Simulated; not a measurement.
# Ti2Ge2Nd2, PBE: a self-consistent calculation at fixed positions

Program: an electronic-structure code (development build), plane waves with its own PAW datasets. The cell is strained, with displaced atoms. It was generated, and needn't be a real material.

## Input

Lengths are in Å, energies in eV and positions fractional. Keys for the starting density, mixing and convergence are left out.

```yaml
crystal:
  lattice:
    - [3.992045, -0.001305, -0.061935]
    - [-0.001305, 3.982961, -0.072462]
    - [-0.118084, -0.138155, 7.742047]
  atoms:
    - { symbol: Ti, position: [0.759387, 0.25084, 0.003472] }
    - { symbol: Ti, position: [0.243031, 0.737689, 0.001066] }
    - { symbol: Ge, position: [0.249416, 0.258695, 0.23568] }
    - { symbol: Ge, position: [0.753398, 0.741147, 0.772963] }
    - { symbol: Nd, position: [0.241463, 0.271378, 0.654424] }
    - { symbol: Nd, position: [0.756054, 0.728977, 0.341949] }
kpoints:
  mp_grid: { grid: [5, 5, 3], shift: [0.0, 0.0, 0.5] }
magnetization:
  spin_polarized: false
scf:
  occupations: { method: fermi_dirac }
  lower_state_search: "off"
hamiltonian:
  pseudopotentials: { kind: paw }
  xc: pbe
basis:
  ecutwfc: 420
```

## Result

- Free energy: -28251.6048 eV per cell, -4708.6008 eV per atom (its zero depends on the PAW datasets)
- Energy extrapolated to zero smearing: -28251.0227 eV per cell
- Valence electrons: 80
- k-points at the start of the run: 38
- Spin: not polarised

Electrons near each atom are the smooth valence density's integral over a sphere (radii in Å: Ti 1.40, Ge 1.40, Nd 1.40). The spheres may overlap, only waves up to 11 Å⁻¹ are summed, and the values aren't ionic charges.

| Atom | Electrons |
|---|---|
| Ti 1 | 11.04 |
| Ti 2 | 11.04 |
| Ge 3 | 13.26 |
| Ge 4 | 13.25 |
| Nd 5 | 11.61 |
| Nd 6 | 11.62 |

Long-wave Fourier components of the smooth valence density, as its integral over the cell times exp(-iG·r), in electrons:

| h k l | d, Å | Re | Im |
|---|---|---|---|
| 0 0 1 | 7.736 | 11.5 | -0.56 |
| 1 0 0 | 3.991 | 2.01 | 0.00 |
| 0 1 0 | 3.981 | -4.37 | -0.02 |
| 0 0 2 | 3.868 | -10.8 | 0.53 |
| 0 1 -1 | 3.593 | 8.48 | 0.70 |
| 1 0 -1 | 3.592 | 8.29 | 0.44 |
| 1 0 1 | 3.503 | -7.35 | 0.98 |
| 0 1 1 | 3.489 | -7.86 | 0.69 |
| 0 1 -2 | 2.825 | 16.5 | -0.02 |
| 1 0 -2 | 2.821 | 15.4 | 0.03 |
| 1 -1 0 | 2.821 | 16.7 | 0.53 |
| 1 1 0 | 2.816 | -16.9 | 0.47 |
| 1 0 2 | 2.736 | -14.3 | -0.09 |
| 0 1 2 | 2.725 | -13.8 | -0.04 |

This state isn't known to be the ground state.
